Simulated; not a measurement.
# Au4Fe4Sc2O2Cl2, a composed functional: a self-consistent calculation at fixed positions

Program: an electronic-structure code (development build), plane waves with its own PAW datasets. The cell is a stack of two films. It was generated, and needn't be a real material.

## Input

Lengths are in Å, energies in eV and positions fractional. Keys for the starting density, mixing and convergence are left out.

```yaml
crystal:
  lattice:
    - [3.254612, 0.062342, 0.013964]
    - [-0.062342, -3.450297, 0.074309]
    - [0.079961, -0.4255, 20.287806]
  atoms:
    - { symbol: Au, position: [0.718879, 0.457514, 0.030561] }
    - { symbol: Au, position: [0.78236, 0.464907, 0.159386] }
    - { symbol: Au, position: [0.683352, 0.404013, 0.303436] }
    - { symbol: Au, position: [0.73294, 0.463713, 0.419677] }
    - { symbol: Fe, position: [0.292449, 0.927466, 0.093692], spin: 4.0 }
    - { symbol: Fe, position: [0.157191, 0.953634, 0.218372], spin: 4.0 }
    - { symbol: Fe, position: [0.222719, 0.854246, 0.348954], spin: 4.0 }
    - { symbol: Fe, position: [0.176747, 0.955208, 0.516967], spin: 4.0 }
    - { symbol: Sc, position: [0.408057, 0.063376, 0.936814] }
    - { symbol: Sc, position: [0.840517, 0.530679, 0.803026] }
    - { symbol: O, position: [0.776119, 0.06424, 0.864923] }
    - { symbol: O, position: [0.365422, 0.53908, 0.871656] }
    - { symbol: Cl, position: [0.444167, 0.030388, 0.72319] }
    - { symbol: Cl, position: [0.947428, 0.570114, 0.60286] }
kpoints:
  mp_grid: { grid: [6, 5, 1], shift: [0.5, 0.0, 0.5] }
magnetization:
  spin_polarized: true
scf:
  occupations: { method: fermi_dirac }
hamiltonian:
  pseudopotentials: { kind: paw }
  xc: { exchange: { rpbe: 0.27, b88: 0.73 }, correlation: lyp }
basis:
  ecutwfc: 420
```

## Result

- Free energy: -78220.0246 eV per cell, -5587.1446 eV per atom (its zero depends on the PAW datasets)
- Energy extrapolated to zero smearing: -78219.8735 eV per cell
- Valence electrons: 188
- k-points at the start of the run: 15
- Spin: collinear
- Total spin moment of the cell: about 12.2 μB

Electrons near each atom are the smooth valence density's integral over a sphere (radii in Å: Au 1.40, Fe 1.40, Sc 1.40, O 0.95, Cl 1.28). The spheres may overlap, only waves up to 11 Å⁻¹ are summed, and the values aren't ionic charges. The spin moments are the program's own, from other spheres that don't overlap.

| Atom | Electrons | Spin moment, μB |
|---|---|---|
| Au 1 | 18.09 | 0.06 |
| Au 2 | 18.16 | 0.15 |
| Au 3 | 18.25 | 0.15 |
| Au 4 | 18.05 | 0.11 |
| Fe 5 | 15.59 | 2.81 |
| Fe 6 | 15.57 | 2.78 |
| Fe 7 | 15.79 | 2.77 |
| Fe 8 | 14.97 | 3.14 |
| Sc 9 | 10.07 | -0.01 |
| Sc 10 | 9.79 | 0.00 |
| O 11 | 5.77 | 0.00 |
| O 12 | 5.73 | 0.00 |
| Cl 13 | 6.25 | 0.00 |
| Cl 14 | 6.21 | 0.13 |

Long-wave Fourier components of the smooth valence density, as its integral over the cell times exp(-iG·r), in electrons:

| h k l | d, Å | Re | Im |
|---|---|---|---|
| 0 0 1 | 20.273 | 12.2 | -47.6 |
| 0 0 2 | 10.137 | 0.19 | 11.4 |
| 0 0 3 | 6.758 | -8.41 | -10.4 |
| 0 0 4 | 5.068 | -10.1 | -15.3 |
| 0 0 5 | 4.055 | -3.43 | 5.42 |
| 0 1 0 | 3.446 | -7.17 | 4.30 |
| 0 1 1 | 3.422 | -0.63 | -2.89 |
| 0 0 6 | 3.379 | 9.68 | -14.7 |
| 0 1 -1 | 3.374 | -5.92 | -12.1 |
| 0 1 2 | 3.306 | 6.46 | -9.15 |
| 1 0 0 | 3.253 | -0.11 | 7.68 |
| 0 1 -2 | 3.221 | -1.84 | 8.40 |
| 1 0 1 | 3.216 | -13.4 | 4.14 |
| 1 0 -1 | 3.207 | -14.4 | 12.0 |

This state isn't known to be the ground state.
